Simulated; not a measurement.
# SeCs2Cl6, PBE: a self-consistent calculation at fixed positions

Program: an electronic-structure code (development build), plane waves with its own PAW datasets. The cell matches entry 1010187 of the Crystallography Open Database, at 1.038 times its volume per atom.

## Input

Lengths are in Å, energies in eV and positions fractional. Keys for the starting density, mixing and convergence are left out.

```yaml
crystal:
  lattice:
    - [0.0, 5.193591, 5.193591]
    - [5.193591, 0.0, 5.193591]
    - [5.193591, 5.193591, 0.0]
  atoms:
    - { symbol: Se, position: [0.0, 0.0, 0.0] }
    - { symbol: Cs, position: [0.25, 0.25, 0.25] }
    - { symbol: Cs, position: [0.75, 0.75, 0.75] }
    - { symbol: Cl, position: [0.765, 0.235, 0.235] }
    - { symbol: Cl, position: [0.235, 0.765, 0.235] }
    - { symbol: Cl, position: [0.235, 0.765, 0.765] }
    - { symbol: Cl, position: [0.765, 0.235, 0.765] }
    - { symbol: Cl, position: [0.235, 0.235, 0.765] }
    - { symbol: Cl, position: [0.765, 0.765, 0.235] }
kpoints:
  mp_grid: { grid: [3, 3, 3], shift: [0.0, 0.0, 0.0] }
magnetization:
  spin_polarized: false
scf:
  occupations: { method: fermi_dirac }
  lower_state_search: "off"
hamiltonian:
  pseudopotentials: { kind: paw }
  xc: pbe
basis:
  ecutwfc: 420
```

## Result

- Free energy: -23298.1469 eV per cell, -2588.6830 eV per atom (its zero depends on the PAW datasets)
- Energy extrapolated to zero smearing: -23298.1469 eV per cell
- Valence electrons: 76
- k-points at the start of the run: 4
- Spin: not polarised

Electrons near each atom are the smooth valence density's integral over a sphere (radii in Å: Se 1.40, Cs 1.40, Cl 1.28). The spheres may overlap, only waves up to 11 Å⁻¹ are summed, and the values aren't ionic charges.

| Atom | Electrons |
|---|---|
| Se 1 | 14.73 |
| Cs 2 | 6.68 |
| Cs 3 | 6.68 |
| Cl 4 | 6.17 |
| Cl 5 | 6.17 |
| Cl 6 | 6.17 |
| Cl 7 | 6.17 |
| Cl 8 | 6.17 |
| Cl 9 | 6.17 |

Long-wave Fourier components of the smooth valence density, as its integral over the cell times exp(-iG·r), in electrons:

| h k l | d, Å | Re | Im |
|---|---|---|---|
| 0 0 1 | 5.997 | 17.4 | 0.00 |
| 0 1 0 | 5.997 | 17.4 | 0.00 |
| 1 0 0 | 5.997 | 17.4 | 0.00 |
| 1 1 1 | 5.997 | 17.4 | 0.00 |
| 0 1 1 | 5.194 | 12.9 | 0.00 |
| 1 0 1 | 5.194 | 12.9 | 0.00 |
| 1 1 0 | 5.194 | 12.9 | 0.00 |
| 0 1 -1 | 3.672 | 11.6 | 0.00 |
| 1 0 -1 | 3.672 | 11.6 | 0.00 |
| 1 1 2 | 3.672 | 11.6 | 0.00 |
| 1 2 1 | 3.672 | 11.6 | 0.00 |
| 1 -1 0 | 3.672 | 11.6 | 0.00 |
| 2 1 1 | 3.672 | 11.6 | 0.00 |
| 0 1 2 | 3.132 | 10.2 | 0.00 |

This state isn't known to be the ground state.
